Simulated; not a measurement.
# Li2CaCl8Hf, PBE: a self-consistent calculation at fixed positions

Program: an electronic-structure code (development build), plane waves with its own PAW datasets. The cell is a known structure type with other elements put in, at an estimated volume. It was generated, and needn't be a real material.

## Input

Lengths are in Å, energies in eV and positions fractional. Keys for the starting density, mixing and convergence are left out.

```yaml
crystal:
  lattice:
    - [0.0, 6.264349, 0.0]
    - [6.264349, 0.0, 0.0]
    - [3.132175, 3.132175, -6.455851]
  atoms:
    - { symbol: Li, position: [0.5, 0.5, 0.0] }
    - { symbol: Ca, position: [0.0, 0.0, 0.0] }
    - { symbol: Cl, position: [0.557, 0.6979, 0.1796] }
    - { symbol: Cl, position: [0.3021, 0.7366, 0.8204] }
    - { symbol: Cl, position: [0.2634, 0.1225, 0.1796] }
    - { symbol: Cl, position: [0.8775, 0.443, 0.8204] }
    - { symbol: Cl, position: [0.0072, 0.609, 0.3592] }
    - { symbol: Cl, position: [0.391, 0.3664, 0.6408] }
    - { symbol: Cl, position: [0.6336, 0.0318, 0.3592] }
    - { symbol: Cl, position: [0.9682, 0.9928, 0.6408] }
    - { symbol: Hf, position: [0.25, 0.75, 0.5] }
    - { symbol: Li, position: [0.75, 0.25, 0.5] }
kpoints:
  mp_grid: { grid: [3, 3, 3], shift: [0.0, 0.0, 0.0] }
magnetization:
  spin_polarized: false
scf:
  occupations: { method: fermi_dirac }
  lower_state_search: "off"
hamiltonian:
  pseudopotentials: { kind: paw }
  xc: pbe
basis:
  ecutwfc: 420
```

## Result

- Free energy: -26605.9214 eV per cell, -2217.1601 eV per atom (its zero depends on the PAW datasets)
- Energy extrapolated to zero smearing: -26605.9214 eV per cell
- Valence electrons: 98
- k-points at the start of the run: 6
- Spin: not polarised

Electrons near each atom are the smooth valence density's integral over a sphere (radii in Å: Li 1.40, Ca 1.40, Cl 1.28, Hf 1.40). The spheres may overlap, only waves up to 11 Å⁻¹ are summed, and the values aren't ionic charges.

| Atom | Electrons |
|---|---|
| Li 1 | 2.95 |
| Ca 2 | 8.36 |
| Cl 3 | 6.29 |
| Cl 4 | 6.29 |
| Cl 5 | 6.29 |
| Cl 6 | 6.29 |
| Cl 7 | 6.29 |
| Cl 8 | 6.29 |
| Cl 9 | 6.29 |
| Cl 10 | 6.29 |
| Hf 11 | 23.79 |
| Li 12 | 2.92 |

Long-wave Fourier components of the smooth valence density, as its integral over the cell times exp(-iG·r), in electrons:

| h k l | d, Å | Re | Im |
|---|---|---|---|
| 0 0 1 | 6.456 | -19.8 | 0.00 |
| 0 1 0 | 5.636 | 5.03 | 23.7 |
| 0 1 1 | 5.636 | 5.03 | -23.7 |
| 1 0 0 | 5.636 | 5.03 | -23.7 |
| 1 0 1 | 5.636 | 5.03 | 23.7 |
| 1 1 1 | 4.430 | -14.6 | 0.00 |
| 1 -1 0 | 4.430 | -14.6 | 0.00 |
| 1 1 0 | 3.652 | 27.5 | -0.17 |
| 1 1 2 | 3.652 | 27.5 | 0.17 |
| 1 -1 1 | 3.652 | 27.5 | -0.17 |
| 1 -1 -1 | 3.652 | 27.5 | 0.17 |
| 0 1 2 | 3.547 | -0.53 | 9.40 |
| 0 1 -1 | 3.547 | -0.53 | -9.40 |
| 1 0 2 | 3.547 | -0.53 | -9.40 |

This state isn't known to be the ground state.
